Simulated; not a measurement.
# BiZr2P3, PBE: a self-consistent calculation at fixed positions

Program: an electronic-structure code (development build), plane waves with its own PAW datasets. The cell is a known structure type with other elements put in, at an estimated volume. It was generated, and needn't be a real material.

## Input

Lengths are in Å, energies in eV and positions fractional. Keys for the starting density, mixing and convergence are left out.

```yaml
crystal:
  lattice:
    - [3.8617, 0.0, 0.0]
    - [0.0, 3.8617, 0.0]
    - [0.0, 0.0, 8.523396]
  atoms:
    - { symbol: Bi, position: [0.0, 0.0, 0.0] }
    - { symbol: Zr, position: [0.0, 0.5, 0.7365] }
    - { symbol: Zr, position: [0.5, 0.0, 0.2635] }
    - { symbol: P, position: [0.5, 0.5, 0.0] }
    - { symbol: P, position: [0.0, 0.5, 0.3835] }
    - { symbol: P, position: [0.5, 0.0, 0.6165] }
kpoints:
  mp_grid: { grid: [5, 5, 2], shift: [0.5, 0.5, 0.0] }
magnetization:
  spin_polarized: false
scf:
  occupations: { method: fermi_dirac }
  lower_state_search: "off"
hamiltonian:
  pseudopotentials: { kind: paw }
  xc: pbe
basis:
  ecutwfc: 420
```

## Result

- Free energy: -23034.2251 eV per cell, -3839.0375 eV per atom (its zero depends on the PAW datasets)
- Energy extrapolated to zero smearing: -23034.1883 eV per cell
- Valence electrons: 54
- k-points at the start of the run: 12
- Spin: not polarised

Electrons near each atom are the smooth valence density's integral over a sphere (radii in Å: Bi 1.40, Zr 1.40, P 1.39). The spheres may overlap, only waves up to 11 Å⁻¹ are summed, and the values aren't ionic charges.

| Atom | Electrons |
|---|---|
| Bi 1 | 13.12 |
| Zr 2 | 9.86 |
| Zr 3 | 9.86 |
| P 4 | 4.62 |
| P 5 | 4.28 |
| P 6 | 4.28 |

Long-wave Fourier components of the smooth valence density, as its integral over the cell times exp(-iG·r), in electrons:

| h k l | d, Å | Re | Im |
|---|---|---|---|
| 0 0 1 | 8.523 | 9.57 | 0.00 |
| 0 0 2 | 4.262 | -1.76 | 0.00 |
| 0 1 0 | 3.862 | 7.21 | 0.00 |
| 1 0 0 | 3.862 | 7.21 | 0.00 |
| 0 1 1 | 3.518 | 6.81 | -10.5 |
| 0 1 -1 | 3.518 | 6.81 | 10.5 |
| 1 0 1 | 3.518 | 6.81 | 10.5 |
| 1 0 -1 | 3.518 | 6.81 | -10.5 |
| 0 1 2 | 2.862 | 5.87 | -1.34 |
| 0 1 -2 | 2.862 | 5.87 | 1.34 |
| 1 0 2 | 2.862 | 5.87 | 1.34 |
| 1 0 -2 | 2.862 | 5.87 | -1.34 |
| 0 0 3 | 2.841 | 13.5 | 0.00 |
| 1 1 0 | 2.731 | -4.57 | 0.00 |

This state isn't known to be the ground state.
